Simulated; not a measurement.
# Yb2S6La2, PBE: a self-consistent calculation at fixed positions

Program: an electronic-structure code (development build), plane waves with its own PAW datasets. The cell is strained, with displaced atoms. It was generated, and needn't be a real material.

## Input

Lengths are in Å, energies in eV and positions fractional. Keys for the starting density, mixing and convergence are left out.

```yaml
crystal:
  lattice:
    - [3.888642, -0.017767, -0.033465]
    - [1.972921, -6.356589, -0.041284]
    - [0.081141, -0.036983, -9.329059]
  atoms:
    - { symbol: Yb, position: [0.00436, 0.001113, 0.996387], spin: 1.0 }
    - { symbol: Yb, position: [0.999287, 0.003691, 0.498425], spin: -1.0 }
    - { symbol: S, position: [0.359436, 0.284668, 0.937683] }
    - { symbol: S, position: [0.625087, 0.718089, 0.438005] }
    - { symbol: S, position: [0.639003, 0.722666, 0.064319] }
    - { symbol: S, position: [0.368086, 0.286515, 0.554046] }
    - { symbol: S, position: [0.099071, 0.831611, 0.752437] }
    - { symbol: S, position: [0.908612, 0.175216, 0.255199] }
    - { symbol: La, position: [0.744419, 0.504492, 0.748323] }
    - { symbol: La, position: [0.246242, 0.496092, 0.243422] }
kpoints:
  mp_grid: { grid: [5, 3, 2], shift: [0.0, 0.5, 0.5] }
magnetization:
  spin_polarized: true
scf:
  occupations: { method: fermi_dirac, width: 0.033 }
hamiltonian:
  pseudopotentials: { kind: paw }
  xc: pbe
basis:
  ecutwfc: 420
```

## Result

- Free energy: -45521.6790 eV per cell, -4552.1679 eV per atom (its zero depends on the PAW datasets)
- Energy extrapolated to zero smearing: -45521.6584 eV per cell
- Valence electrons: 106
- k-points at the start of the run: 15
- Spin: collinear
- Total spin moment of the cell: about 0.0 μB

Electrons near each atom are the smooth valence density's integral over a sphere (radii in Å: Yb 1.40, S 1.32, La 1.40). The spheres may overlap, only waves up to 11 Å⁻¹ are summed, and the values aren't ionic charges. The spin moments are the program's own, from other spheres that don't overlap.

| Atom | Electrons | Spin moment, μB |
|---|---|---|
| Yb 1 | 22.11 | 0.51 |
| Yb 2 | 22.12 | -0.51 |
| S 3 | 5.39 | 0.04 |
| S 4 | 5.36 | -0.05 |
| S 5 | 5.39 | 0.04 |
| S 6 | 5.37 | -0.05 |
| S 7 | 5.48 | 0.00 |
| S 8 | 5.48 | 0.00 |
| La 9 | 8.17 | 0.00 |
| La 10 | 8.19 | 0.00 |

Long-wave Fourier components of the smooth valence density, as its integral over the cell times exp(-iG·r), in electrons:

| h k l | d, Å | Re | Im |
|---|---|---|---|
| 0 0 1 | 9.328 | 0.05 | -0.03 |
| 0 1 0 | 6.347 | 27.0 | -0.64 |
| 0 1 1 | 5.267 | -1.96 | 0.97 |
| 0 1 -1 | 5.229 | 1.81 | 0.22 |
| 0 0 2 | 4.664 | 30.0 | 1.27 |
| 0 1 2 | 3.772 | 42.6 | 1.08 |
| 0 1 -2 | 3.745 | 41.4 | -2.60 |
| 1 1 0 | 3.727 | 34.1 | -1.21 |
| 1 0 0 | 3.708 | 32.7 | -0.71 |
| 1 1 1 | 3.484 | 2.37 | 0.90 |
| 1 0 1 | 3.463 | -2.08 | -0.80 |
| 1 1 -1 | 3.439 | -3.26 | -0.65 |
| 1 0 -1 | 3.429 | 2.69 | -0.82 |
| 0 2 0 | 3.174 | 28.5 | -0.50 |

This state isn't known to be the ground state.
